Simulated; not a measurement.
# TlBiS2, PBE: a self-consistent calculation at fixed positions

Program: an electronic-structure code (development build), plane waves with its own PAW datasets. The cell matches entry 2209681 of the Crystallography Open Database, at 0.998 times its volume per atom.

## Input

Lengths are in Å, energies in eV and positions fractional. Keys for the starting density, mixing and convergence are left out.

```yaml
crystal:
  lattice:
    - [2.050473, 3.551518, 0.0]
    - [-2.050473, 3.551518, 0.0]
    - [0.0, -2.367679, 7.285066]
  atoms:
    - { symbol: Tl, position: [0.5, 0.5, 0.5] }
    - { symbol: Bi, position: [0.0, 0.0, 0.0] }
    - { symbol: S, position: [0.2624, 0.2624, 0.7872] }
    - { symbol: S, position: [0.7376, 0.7376, 0.2128] }
kpoints:
  mp_grid: { grid: [5, 5, 3], shift: [0.0, 0.0, 0.5] }
magnetization:
  spin_polarized: false
scf:
  occupations: { method: fermi_dirac }
  lower_state_search: "off"
hamiltonian:
  pseudopotentials: { kind: paw }
  xc: pbe
basis:
  ecutwfc: 420
```

## Result

- Free energy: -25646.5023 eV per cell, -6411.6256 eV per atom (its zero depends on the PAW datasets)
- Energy extrapolated to zero smearing: -25646.5017 eV per cell
- Valence electrons: 40
- k-points at the start of the run: 24
- Spin: not polarised

Electrons near each atom are the smooth valence density's integral over a sphere (radii in Å: Tl 1.40, Bi 1.40, S 1.32). The spheres may overlap, only waves up to 11 Å⁻¹ are summed, and the values aren't ionic charges.

| Atom | Electrons |
|---|---|
| Tl 1 | 11.16 |
| Bi 2 | 12.63 |
| S 3 | 5.24 |
| S 4 | 5.24 |

Long-wave Fourier components of the smooth valence density, as its integral over the cell times exp(-iG·r), in electrons:

| h k l | d, Å | Re | Im |
|---|---|---|---|
| 0 0 1 | 7.285 | 4.10 | 0.00 |
| 0 0 2 | 3.643 | 11.4 | 0.00 |
| 0 1 0 | 3.506 | 0.51 | 0.00 |
| 1 0 0 | 3.506 | 0.51 | 0.00 |
| 1 1 -1 | 3.506 | 0.51 | 0.00 |
| 1 1 0 | 3.378 | 10.3 | 0.00 |
| 0 1 -1 | 3.378 | 10.3 | 0.00 |
| 1 0 -1 | 3.378 | 10.3 | 0.00 |
| 0 1 1 | 2.978 | 19.6 | 0.00 |
| 1 0 1 | 2.978 | 19.6 | 0.00 |
| 1 1 -2 | 2.978 | 19.6 | 0.00 |
| 0 1 -2 | 2.756 | -0.86 | 0.00 |
| 1 0 -2 | 2.756 | -0.86 | 0.00 |
| 1 1 1 | 2.756 | -0.86 | 0.00 |

This state isn't known to be the ground state.
